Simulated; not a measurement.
# Pt3Ce, PBE: a self-consistent calculation at fixed positions

Program: an electronic-structure code (development build), plane waves with its own PAW datasets. The cell is a known structure type with other elements put in, then strained and with its atoms displaced. It was generated, and needn't be a real material.

## Input

Lengths are in Å, energies in eV and positions fractional. Keys for the starting density, mixing and convergence are left out.

```yaml
crystal:
  lattice:
    - [4.262171, -0.026625, -0.046783]
    - [-0.026625, 4.290827, 0.026056]
    - [-0.046783, 0.026056, 4.298693]
  atoms:
    - { symbol: Pt, position: [0.993504, 0.502997, 0.501676] }
    - { symbol: Pt, position: [0.505953, 0.999986, 0.500469] }
    - { symbol: Pt, position: [0.491781, 0.512661, 0.997735] }
    - { symbol: Ce, position: [0.00493, 0.994277, 0.99738] }
kpoints:
  mp_grid: { grid: [4, 4, 4], shift: [0.0, 0.0, 0.5] }
magnetization:
  spin_polarized: false
scf:
  occupations: { method: fermi_dirac }
  lower_state_search: "off"
hamiltonian:
  pseudopotentials: { kind: paw }
  xc: pbe
basis:
  ecutwfc: 420
```

## Result

- Free energy: -44148.2466 eV per cell, -11037.0617 eV per atom (its zero depends on the PAW datasets)
- Energy extrapolated to zero smearing: -44148.1860 eV per cell
- Valence electrons: 66
- k-points at the start of the run: 32
- Spin: not polarised

Electrons near each atom are the smooth valence density's integral over a sphere (radii in Å: Pt 1.40, Ce 1.40). The spheres may overlap, only waves up to 11 Å⁻¹ are summed, and the values aren't ionic charges.

| Atom | Electrons |
|---|---|
| Pt 1 | 16.85 |
| Pt 2 | 16.85 |
| Pt 3 | 16.85 |
| Ce 4 | 9.40 |

Long-wave Fourier components of the smooth valence density, as its integral over the cell times exp(-iG·r), in electrons:

| h k l | d, Å | Re | Im |
|---|---|---|---|
| 0 0 1 | 4.298 | -6.69 | 0.51 |
| 0 1 0 | 4.290 | -6.66 | 1.64 |
| 1 0 0 | 4.261 | -6.68 | 0.14 |
| 1 0 -1 | 3.059 | -6.36 | -1.60 |
| 0 1 1 | 3.055 | -6.36 | 0.69 |
| 1 -1 0 | 3.042 | -6.44 | 0.89 |
| 0 1 -1 | 3.018 | -6.30 | 1.00 |
| 1 1 0 | 3.005 | -6.33 | -0.10 |
| 1 0 1 | 2.994 | -6.31 | -1.55 |
| 1 -1 -1 | 2.511 | 29.8 | 1.11 |
| 1 1 -1 | 2.471 | 29.2 | -0.42 |
| 1 -1 1 | 2.455 | 28.8 | 1.19 |
| 1 1 1 | 2.455 | 28.9 | -0.31 |
| 0 0 2 | 2.149 | 23.5 | 0.07 |

This state isn't known to be the ground state.
